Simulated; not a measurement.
# Ba3Mn2As2Zn, r2SCAN: a self-consistent calculation at fixed positions

Program: an electronic-structure code (development build), plane waves with its own PAW datasets. The cell is a stack of two films. It was generated, and needn't be a real material.

## Input

Lengths are in Å, energies in eV and positions fractional. Keys for the starting density, mixing and convergence are left out.

```yaml
crystal:
  lattice:
    - [4.001141, 0.008939, 0.012624]
    - [0.013313, 6.026573, 0.026781]
    - [0.043031, 0.061291, 13.708686]
  atoms:
    - { symbol: Ba, position: [0.650858, 0.515521, 0.112237] }
    - { symbol: Ba, position: [0.09962, 0.546453, 0.352573] }
    - { symbol: Ba, position: [0.552953, 0.529673, 0.575628] }
    - { symbol: Mn, position: [0.035596, 0.843868, 0.953183], spin: 4.5 }
    - { symbol: Mn, position: [0.054484, 0.125901, 0.775598], spin: 4.5 }
    - { symbol: As, position: [0.031472, 0.245908, 0.948297] }
    - { symbol: As, position: [0.031179, 0.721413, 0.769586] }
    - { symbol: Zn, position: [0.515556, 0.483027, 0.864265] }
kpoints:
  mp_grid: { grid: [5, 3, 2], shift: [0.5, 0.0, 0.5] }
magnetization:
  spin_polarized: true
scf:
  occupations: { method: fermi_dirac }
hamiltonian:
  pseudopotentials: { kind: paw }
  xc: r2scan
basis:
  ecutwfc: 500
```

## Result

- Free energy: -38754.4984 eV per cell, -4844.3123 eV per atom (its zero depends on the PAW datasets)
- Energy extrapolated to zero smearing: -38754.3931 eV per cell
- Valence electrons: 102
- k-points at the start of the run: 15
- Spin: collinear
- Total spin moment of the cell: about 6.6 μB

Electrons near each atom are the smooth valence density's integral over a sphere (radii in Å: Ba 1.40, Mn 1.40, As 1.40, Zn 1.40). The spheres may overlap, only waves up to 11 Å⁻¹ are summed, and the values aren't ionic charges. The spin moments are the program's own, from other spheres that don't overlap.

| Atom | Electrons | Spin moment, μB |
|---|---|---|
| Ba 1 | 7.38 | -0.09 |
| Ba 2 | 7.41 | -0.39 |
| Ba 3 | 7.35 | -0.23 |
| Mn 4 | 13.93 | 4.06 |
| Mn 5 | 13.93 | 4.09 |
| As 6 | 14.17 | -0.06 |
| As 7 | 14.06 | -0.09 |
| Zn 8 | 11.05 | -0.03 |

Long-wave Fourier components of the smooth valence density, as its integral over the cell times exp(-iG·r), in electrons:

| h k l | d, Å | Re | Im |
|---|---|---|---|
| 0 0 1 | 13.708 | 33.1 | 37.6 |
| 0 0 2 | 6.854 | -1.87 | 28.2 |
| 0 1 0 | 6.026 | -17.2 | 4.43 |
| 0 1 1 | 5.535 | 5.94 | 3.21 |
| 0 1 -1 | 5.499 | 6.68 | -12.2 |
| 0 0 3 | 4.569 | -2.03 | 1.41 |
| 0 1 2 | 4.546 | 1.00 | -3.08 |
| 0 1 -2 | 4.506 | -3.99 | -5.77 |
| 1 0 0 | 4.001 | 32.7 | -7.46 |
| 1 0 1 | 3.847 | 24.6 | 17.0 |
| 1 0 -1 | 3.834 | 11.7 | -20.3 |
| 0 1 3 | 3.657 | 13.6 | -2.97 |
| 0 1 -3 | 3.626 | 1.86 | 5.21 |
| 1 0 2 | 3.465 | 5.15 | 22.2 |

This state isn't known to be the ground state.
